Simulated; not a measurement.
# HfRh, a composed functional: a self-consistent calculation at fixed positions

Program: an electronic-structure code (development build), plane waves with its own PAW datasets. The cell is a known structure type with other elements put in, at an estimated volume. It was generated, and needn't be a real material.

## Input

Lengths are in Å, energies in eV and positions fractional. Keys for the starting density, mixing and convergence are left out.

```yaml
crystal:
  lattice:
    - [2.999648, 0.0, 0.0]
    - [0.0, 2.999648, 0.0]
    - [0.0, 0.0, 3.89307]
  atoms:
    - { symbol: Hf, position: [0.0, 0.0, 0.0] }
    - { symbol: Rh, position: [0.5, 0.5, 0.5] }
kpoints:
  mp_grid: { grid: [6, 6, 5], shift: [0.5, 0.5, 0.5] }
magnetization:
  spin_polarized: false
scf:
  occupations: { method: fermi_dirac }
  lower_state_search: "off"
hamiltonian:
  pseudopotentials: { kind: paw }
  xc:
    exchange: { pbe: { weight: 1.0, kappa: 0.699, mu: 0.2535 } }
    correlation: pbe
basis:
  ecutwfc: 420
```

## Result

- Free energy: -22189.3400 eV per cell, -11094.6700 eV per atom (its zero depends on the PAW datasets)
- Energy extrapolated to zero smearing: -22189.3045 eV per cell
- Valence electrons: 43
- k-points at the start of the run: 18
- Spin: not polarised

Electrons near each atom are the smooth valence density's integral over a sphere (radii in Å: Hf 1.40, Rh 1.40). The spheres may overlap, only waves up to 11 Å⁻¹ are summed, and the values aren't ionic charges.

| Atom | Electrons |
|---|---|
| Hf 1 | 24.06 |
| Rh 2 | 16.34 |

Long-wave Fourier components of the smooth valence density, as the integral over the cell of the density times exp(-iG·r), in electrons:

| h k l | d, Å | Re | Im |
|---|---|---|---|
| 0 0 1 | 3.893 | 7.24 | 0.00 |
| 0 1 0 | 3.000 | 6.63 | 0.00 |
| 1 0 0 | 3.000 | 6.63 | 0.00 |
| 0 1 1 | 2.376 | 22.9 | 0.00 |
| 0 1 -1 | 2.376 | 22.9 | 0.00 |
| 1 0 1 | 2.376 | 22.9 | 0.00 |
| 1 0 -1 | 2.376 | 22.9 | 0.00 |
| 1 1 0 | 2.121 | 20.2 | 0.00 |
| 1 -1 0 | 2.121 | 20.2 | 0.00 |
| 0 0 2 | 1.946 | 18.1 | 0.00 |
| 1 1 1 | 1.863 | 5.25 | 0.00 |
| 1 1 -1 | 1.863 | 5.25 | 0.00 |
| 1 -1 1 | 1.863 | 5.25 | 0.00 |
| 1 -1 -1 | 1.863 | 5.25 | 0.00 |

This state isn't known to be the ground state.
